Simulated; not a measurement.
# Cs2InBiTe6, a composed functional: a self-consistent calculation at fixed positions

Program: an electronic-structure code (development build), plane waves with its own PAW datasets. The cell is a known structure type with other elements put in, at an estimated volume. It was generated, and needn't be a real material.

## Input

Lengths are in Å, energies in eV and positions fractional. Keys for the starting density, mixing and convergence are left out.

```yaml
crystal:
  lattice:
    - [0.0, 5.53024, 5.53024]
    - [5.53024, 0.0, 5.53024]
    - [5.53024, 5.53024, 0.0]
  atoms:
    - { symbol: Cs, position: [0.25, 0.25, 0.25] }
    - { symbol: Cs, position: [0.75, 0.75, 0.75] }
    - { symbol: In, position: [0.0, 0.0, 0.0] }
    - { symbol: Bi, position: [0.5, 0.5, 0.5] }
    - { symbol: Te, position: [0.76021, 0.23979, 0.23979] }
    - { symbol: Te, position: [0.23979, 0.76021, 0.23979] }
    - { symbol: Te, position: [0.23979, 0.76021, 0.76021] }
    - { symbol: Te, position: [0.76021, 0.23979, 0.76021] }
    - { symbol: Te, position: [0.23979, 0.23979, 0.76021] }
    - { symbol: Te, position: [0.76021, 0.76021, 0.23979] }
kpoints:
  mp_grid: { grid: [3, 3, 3], shift: [0.0, 0.0, 0.0] }
magnetization:
  spin_polarized: false
scf:
  occupations: { method: fermi_dirac }
  lower_state_search: "off"
hamiltonian:
  pseudopotentials: { kind: paw }
  xc: { exchange: r2scan, correlation: pbe }
basis:
  ecutwfc: 500
```

## Result

- Free energy: -71359.2122 eV per cell, -7135.9212 eV per atom (its zero depends on the PAW datasets)
- Energy extrapolated to zero smearing: -71359.0941 eV per cell
- Valence electrons: 142
- k-points at the start of the run: 4
- Spin: not polarised

Electrons near each atom are the smooth valence density's integral over a sphere (radii in Å: Cs 1.40, In 1.40, Bi 1.40, Te 1.40). The spheres may overlap, only waves up to 11 Å⁻¹ are summed, and the values aren't ionic charges.

| Atom | Electrons |
|---|---|
| Cs 1 | 6.71 |
| Cs 2 | 6.71 |
| In 3 | 11.81 |
| Bi 4 | 12.81 |
| Te 5 | 14.18 |
| Te 6 | 14.18 |
| Te 7 | 14.18 |
| Te 8 | 14.18 |
| Te 9 | 14.18 |
| Te 10 | 14.18 |

Long-wave Fourier components of the smooth valence density, as its integral over the cell times exp(-iG·r), in electrons:

| h k l | d, Å | Re | Im |
|---|---|---|---|
| 0 0 1 | 6.386 | 3.97 | 0.00 |
| 0 1 0 | 6.386 | 3.97 | 0.00 |
| 1 0 0 | 6.386 | 3.97 | 0.00 |
| 1 1 1 | 6.386 | 3.97 | 0.00 |
| 0 1 1 | 5.530 | 37.1 | 0.00 |
| 1 0 1 | 5.530 | 37.1 | 0.00 |
| 1 1 0 | 5.530 | 37.1 | 0.00 |
| 0 1 -1 | 3.910 | 5.40 | 0.00 |
| 1 0 -1 | 3.910 | 5.40 | 0.00 |
| 1 1 2 | 3.910 | 5.40 | 0.00 |
| 1 -1 0 | 3.910 | 5.40 | 0.00 |
| 1 2 1 | 3.910 | 5.40 | 0.00 |
| 2 1 1 | 3.910 | 5.40 | 0.00 |
| 1 1 -1 | 3.335 | -1.80 | 0.00 |

This state isn't known to be the ground state.
